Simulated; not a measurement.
# Cr4F12, PBE: a self-consistent calculation at fixed positions

Program: an electronic-structure code (development build), plane waves with its own PAW datasets. The cell matches entry 2102658 of the Crystallography Open Database, at 1.000 times its volume per atom.

## Input

Lengths are in Å, energies in eV and positions fractional. Keys for the starting density, mixing and convergence are left out.

```yaml
crystal:
  lattice:
    - [0.0, 2.67743815, 8.77995665]
    - [-2.31873466, -1.33872907, 8.77995665]
    - [2.31873466, -1.33872907, 8.77995665]
  atoms:
    - { symbol: Cr, position: [0.0, 0.0, 0.0], spin: 3.0 }
    - { symbol: Cr, position: [0.5, 0.5, 0.5], spin: -3.0 }
    - { symbol: Cr, position: [0.25, 0.25, 0.25], spin: 3.0 }
    - { symbol: Cr, position: [0.75, 0.75, 0.75], spin: -3.0 }
    - { symbol: F, position: [0.125, 0.465, 0.785] }
    - { symbol: F, position: [0.625, 0.965, 0.285] }
    - { symbol: F, position: [0.285, 0.625, 0.965] }
    - { symbol: F, position: [0.785, 0.125, 0.465] }
    - { symbol: F, position: [0.465, 0.785, 0.125] }
    - { symbol: F, position: [0.965, 0.285, 0.625] }
    - { symbol: F, position: [0.375, 0.035, 0.715] }
    - { symbol: F, position: [0.875, 0.535, 0.215] }
    - { symbol: F, position: [0.215, 0.875, 0.535] }
    - { symbol: F, position: [0.715, 0.375, 0.035] }
    - { symbol: F, position: [0.035, 0.715, 0.375] }
    - { symbol: F, position: [0.535, 0.215, 0.875] }
kpoints:
  mp_grid: { grid: [5, 5, 5], shift: [0.5, 0.5, 0.5] }
magnetization:
  spin_polarized: true
scf:
  occupations: { method: fermi_dirac, width: 0.0995 }
hamiltonian:
  pseudopotentials: { kind: paw }
  xc: pbe
basis:
  ecutwfc: 420
```

## Result

- Free energy: -23219.3652 eV per cell, -1451.2103 eV per atom (its zero depends on the PAW datasets)
- Energy extrapolated to zero smearing: -23219.3650 eV per cell
- Valence electrons: 140
- k-points at the start of the run: 19
- Spin: collinear
- Total spin moment of the cell: about 0.0 μB

Electrons near each atom are the smooth valence density's integral over a sphere (radii in Å: Cr 1.40, F 0.96). The spheres may overlap, only waves up to 11 Å⁻¹ are summed, and the values aren't ionic charges. The spin moments are the program's own, from other spheres that don't overlap.

| Atom | Electrons | Spin moment, μB |
|---|---|---|
| Cr 1 | 14.58 | 2.30 |
| Cr 2 | 14.58 | -2.30 |
| Cr 3 | 14.58 | 2.30 |
| Cr 4 | 14.58 | -2.30 |
| F 5 | 6.78 | -0.03 |
| F 6 | 6.78 | 0.03 |
| F 7 | 6.78 | 0.03 |
| F 8 | 6.78 | -0.03 |
| F 9 | 6.78 | -0.03 |
| F 10 | 6.78 | 0.03 |
| F 11 | 6.78 | 0.00 |
| F 12 | 6.78 | 0.00 |
| F 13 | 6.78 | 0.00 |
| F 14 | 6.78 | 0.00 |
| F 15 | 6.78 | 0.00 |
| F 16 | 6.78 | 0.00 |

Long-wave Fourier components of the smooth valence density, as its integral over the cell times exp(-iG·r), in electrons:

| h k l | d, Å | Re | Im |
|---|---|---|---|
| 1 1 2 | 3.429 | 41.3 | 0.00 |
| 1 2 1 | 3.429 | 41.3 | 0.00 |
| 2 1 1 | 3.429 | 41.3 | 0.00 |
| 2 3 3 | 2.546 | 31.5 | 0.00 |
| 3 2 3 | 2.546 | 31.5 | 0.00 |
| 3 3 2 | 2.546 | 31.5 | 0.00 |
| 1 0 -1 | 2.319 | 3.20 | 0.00 |
| 1 -1 0 | 2.319 | 3.20 | 0.00 |
| 0 1 -1 | 2.319 | 3.20 | 0.00 |
| 4 4 4 | 2.195 | -23.4 | 0.00 |
| 1 2 3 | 2.050 | -42.5 | -0.01 |
| 1 3 2 | 2.050 | 42.5 | -0.01 |
| 3 1 2 | 2.050 | -42.5 | -0.01 |
| 3 2 1 | 2.050 | 42.5 | -0.01 |

This state isn't known to be the ground state.
